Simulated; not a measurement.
# AgHg2Ti, PBE: a self-consistent calculation at fixed positions

Program: an electronic-structure code (development build), plane waves with its own PAW datasets. The cell is strained, with displaced atoms. It was generated, and needn't be a real material.

## Input

Lengths are in Å, energies in eV and positions fractional. Keys for the starting density, mixing and convergence are left out.

```yaml
crystal:
  lattice:
    - [4.276279, -0.016522, 0.014917]
    - [-0.016522, 4.242272, -0.010319]
    - [0.014593, -0.010095, 4.176957]
  atoms:
    - { symbol: Ag, position: [0.999398, 0.005646, 0.003588] }
    - { symbol: Hg, position: [0.003668, 0.493139, 0.50097] }
    - { symbol: Hg, position: [0.502099, 0.997113, 0.495501] }
    - { symbol: Ti, position: [0.502928, 0.503069, 0.999124] }
kpoints:
  mp_grid: { grid: [4, 4, 4], shift: [0.0, 0.0, 0.5] }
magnetization:
  spin_polarized: false
scf:
  occupations: { method: fermi_dirac }
  lower_state_search: "off"
hamiltonian:
  pseudopotentials: { kind: paw }
  xc: pbe
basis:
  ecutwfc: 420
```

## Result

- Free energy: -37716.6705 eV per cell, -9429.1676 eV per atom (its zero depends on the PAW datasets)
- Energy extrapolated to zero smearing: -37716.5849 eV per cell
- Valence electrons: 71
- k-points at the start of the run: 32
- Spin: not polarised

Electrons near each atom are the smooth valence density's integral over a sphere (radii in Å: Ag 1.40, Hg 1.40, Ti 1.40). The spheres may overlap, only waves up to 11 Å⁻¹ are summed, and the values aren't ionic charges.

| Atom | Electrons |
|---|---|
| Ag 1 | 18.12 |
| Hg 2 | 18.71 |
| Hg 3 | 18.71 |
| Ti 4 | 10.63 |

Long-wave Fourier components of the smooth valence density, as its integral over the cell times exp(-iG·r), in electrons:

| h k l | d, Å | Re | Im |
|---|---|---|---|
| 1 0 0 | 4.276 | 6.26 | 0.07 |
| 0 1 0 | 4.242 | 6.25 | -0.76 |
| 0 0 1 | 4.177 | -6.72 | -0.64 |
| 1 -1 0 | 3.023 | -5.17 | 1.73 |
| 1 1 0 | 3.000 | -5.16 | -0.99 |
| 1 0 1 | 2.998 | 5.41 | 0.41 |
| 0 1 -1 | 2.983 | 5.38 | 0.75 |
| 1 0 -1 | 2.978 | 5.38 | 0.20 |
| 0 1 1 | 2.969 | 5.37 | -0.75 |
| 1 -1 1 | 2.459 | 37.1 | -0.55 |
| 1 -1 -1 | 2.439 | 36.8 | -0.59 |
| 1 1 1 | 2.438 | 36.8 | -0.29 |
| 1 1 -1 | 2.435 | 36.7 | -0.33 |
| 2 0 0 | 2.138 | 31.5 | -0.74 |

This state isn't known to be the ground state.
